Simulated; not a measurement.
# In, r2SCAN: a self-consistent calculation at fixed positions

Program: an electronic-structure code (development build), plane waves with its own PAW datasets. The system is an isolated atom, molecule or cluster in a periodic box.

## Input

Lengths are in Å, energies in eV and positions fractional. Keys for the starting density, mixing and convergence are left out.

```yaml
crystal:
  lattice:
    - [10.170514, 0.0, 0.0]
    - [0.0, 8.988206, 0.0]
    - [0.0, 0.0, 11.297223]
  atoms:
    - { symbol: In, position: [0.686632, 0.199668, 0.600837] }
kpoints:
  mp_grid: { grid: [1, 1, 1], shift: [0.0, 0.0, 0.0] }
magnetization:
  spin_polarized: false
scf:
  occupations: { method: fermi_dirac }
  lower_state_search: "off"
hamiltonian:
  pseudopotentials: { kind: paw }
  xc: r2scan
basis:
  ecutwfc: 500
```

## Result

- Free energy: -5609.1835 eV per cell, -5609.1835 eV per atom (its zero depends on the PAW datasets)
- Energy extrapolated to zero smearing: -5609.0507 eV per cell
- Valence electrons: 13
- k-points at the start of the run: 1
- Spin: not polarised

Electrons near each atom are the smooth valence density's integral over a sphere (radii in Å: In 1.40). The spheres may overlap, only waves up to 11 Å⁻¹ are summed, and the values aren't ionic charges.

| Atom | Electrons |
|---|---|
| In 1 | 11.23 |

Long-wave Fourier components of the smooth valence density, as its integral over the cell times exp(-iG·r), in electrons:

| h k l | d, Å | Re | Im |
|---|---|---|---|
| 0 0 1 | 11.297 | -9.93 | 7.30 |
| 1 0 0 | 10.171 | -4.73 | 11.2 |
| 0 1 0 | 8.988 | 3.75 | -11.4 |
| 1 0 1 | 7.559 | -2.71 | -11.3 |
| 1 0 -1 | 7.559 | 9.97 | -5.96 |
| 0 1 1 | 7.034 | 3.58 | 10.9 |
| 0 1 -1 | 7.034 | -9.33 | 6.68 |
| 1 1 0 | 6.735 | 8.59 | 7.45 |
| 1 -1 0 | 6.735 | -11.3 | -0.93 |
| 1 1 1 | 5.785 | -10.8 | -0.88 |
| 1 1 -1 | 5.785 | -2.40 | -10.6 |
| 1 -1 1 | 5.785 | 9.25 | -5.69 |
| 1 -1 -1 | 5.785 | 8.20 | 7.13 |
| 0 0 2 | 5.649 | 3.20 | -10.2 |

This state isn't known to be the ground state.
